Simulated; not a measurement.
# ClO2H, PBE: a self-consistent calculation at fixed positions

Program: an electronic-structure code (development build), plane waves with its own PAW datasets. The cell is a known structure type with other elements put in, at an estimated volume. It was generated, and needn't be a real material.

## Input

Lengths are in Å, energies in eV and positions fractional. Keys for the starting density, mixing and convergence are left out.

```yaml
crystal:
  lattice:
    - [3.237016, 0.0, 0.0]
    - [-1.618508, 2.803342, 0.0]
    - [-1.618508, 0.934447, 5.048713]
  atoms:
    - { symbol: Cl, position: [0.0, 0.0, 0.0] }
    - { symbol: O, position: [0.4051, 0.5949, 0.2153] }
    - { symbol: O, position: [0.5949, 0.4051, 0.7847] }
    - { symbol: H, position: [0.5, 0.5, 0.5] }
kpoints:
  mp_grid: { grid: [6, 6, 4], shift: [0.0, 0.0, 0.5] }
magnetization:
  spin_polarized: false
scf:
  occupations: { method: fermi_dirac }
  lower_state_search: "off"
hamiltonian:
  pseudopotentials: { kind: paw }
  xc: pbe
basis:
  ecutwfc: 420
```

## Result

- Free energy: -2221.9803 eV per cell, -555.4951 eV per atom (its zero depends on the PAW datasets)
- Energy extrapolated to zero smearing: -2221.9412 eV per cell
- Valence electrons: 20
- k-points at the start of the run: 42
- Spin: not polarised

Electrons near each atom are the smooth valence density's integral over a sphere (radii in Å: Cl 1.28, O 0.95, H 0.66). The spheres may overlap, only waves up to 11 Å⁻¹ are summed, and the values aren't ionic charges.

| Atom | Electrons |
|---|---|
| Cl 1 | 5.98 |
| O 2 | 5.41 |
| O 3 | 5.41 |
| H 4 | 0.52 |

Long-wave Fourier components of the smooth valence density, as its integral over the cell times exp(-iG·r), in electrons:

| h k l | d, Å | Re | Im |
|---|---|---|---|
| 0 0 1 | 5.049 | 6.81 | 0.00 |
| 0 1 0 | 2.756 | -4.33 | 0.00 |
| 1 0 0 | 2.756 | -4.33 | 0.00 |
| 1 -1 -1 | 2.756 | -4.33 | 0.00 |
| 0 1 1 | 2.629 | 6.03 | 0.00 |
| 1 0 -1 | 2.629 | 6.03 | 0.00 |
| 1 -1 0 | 2.629 | 6.03 | 0.00 |
| 0 0 2 | 2.524 | -4.09 | 0.00 |
| 0 1 -1 | 2.253 | -2.67 | 0.00 |
| 1 0 1 | 2.253 | -2.67 | 0.00 |
| 1 -1 -2 | 2.253 | -2.67 | 0.00 |
| 1 0 -2 | 2.058 | 7.17 | 0.00 |
| 1 -1 1 | 2.058 | 7.17 | 0.00 |
| 0 1 2 | 2.058 | 7.17 | 0.00 |

This state isn't known to be the ground state.
